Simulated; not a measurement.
# C2Si3, r2SCAN: a self-consistent calculation at fixed positions

Program: an electronic-structure code (development build), plane waves with its own PAW datasets. The cell is a crystal's, with a point defect. It was generated, and needn't be a real material.

## Input

Lengths are in Å, energies in eV and positions fractional. Keys for the starting density, mixing and convergence are left out.

```yaml
crystal:
  lattice:
    - [5.01757, 0.028476, -0.024157]
    - [0.032474, 5.822864, 0.02164]
    - [-0.013112, 0.010299, 2.73933]
  atoms:
    - { symbol: C, position: [0.011876, 0.996162, 0.010427] }
    - { symbol: C, position: [0.478955, 0.505639, 0.494025] }
    - { symbol: Si, position: [0.199241, 0.354424, 0.993822] }
    - { symbol: Si, position: [0.84985, 0.62861, 0.03021] }
    - { symbol: Si, position: [0.678941, 0.116404, 0.468976] }
kpoints:
  mp_grid: { grid: [4, 3, 7], shift: [0.5, 0.0, 0.5] }
magnetization:
  spin_polarized: false
scf:
  occupations: { method: fermi_dirac, width: 0.1325 }
  lower_state_search: "off"
hamiltonian:
  pseudopotentials: { kind: paw }
  xc: r2scan
basis:
  ecutwfc: 500
```

## Result

- Free energy: -2411.2427 eV per cell, -482.2485 eV per atom (its zero depends on the PAW datasets)
- Energy extrapolated to zero smearing: -2411.1790 eV per cell
- Valence electrons: 20
- k-points at the start of the run: 42
- Spin: not polarised

Electrons near each atom are the smooth valence density's integral over a sphere (radii in Å: C 1.06, Si 1.40). The spheres may overlap, only waves up to 11 Å⁻¹ are summed, and the values aren't ionic charges.

| Atom | Electrons |
|---|---|
| C 1 | 3.33 |
| C 2 | 3.40 |
| Si 3 | 3.38 |
| Si 4 | 3.13 |
| Si 5 | 3.04 |

Long-wave Fourier components of the smooth valence density, as its integral over the cell times exp(-iG·r), in electrons:

| h k l | d, Å | Re | Im |
|---|---|---|---|
| 0 1 0 | 5.822 | -1.51 | -1.80 |
| 1 0 0 | 5.017 | 1.19 | 1.10 |
| 1 1 0 | 3.822 | 2.77 | 2.06 |
| 1 -1 0 | 3.780 | 5.15 | 0.56 |
| 0 2 0 | 2.911 | 4.33 | -0.97 |
| 0 0 1 | 2.739 | 0.69 | -0.46 |
| 1 2 0 | 2.530 | 1.39 | 0.10 |
| 2 0 0 | 2.509 | 2.77 | 0.08 |
| 1 -2 0 | 2.506 | -1.25 | -0.46 |
| 0 1 1 | 2.486 | 2.60 | 0.13 |
| 0 1 -1 | 2.471 | 2.57 | 0.24 |
| 1 0 -1 | 2.414 | 3.72 | -0.25 |
| 1 0 1 | 2.394 | 3.88 | -0.33 |
| 2 1 0 | 2.313 | -0.62 | -0.54 |

This state isn't known to be the ground state.
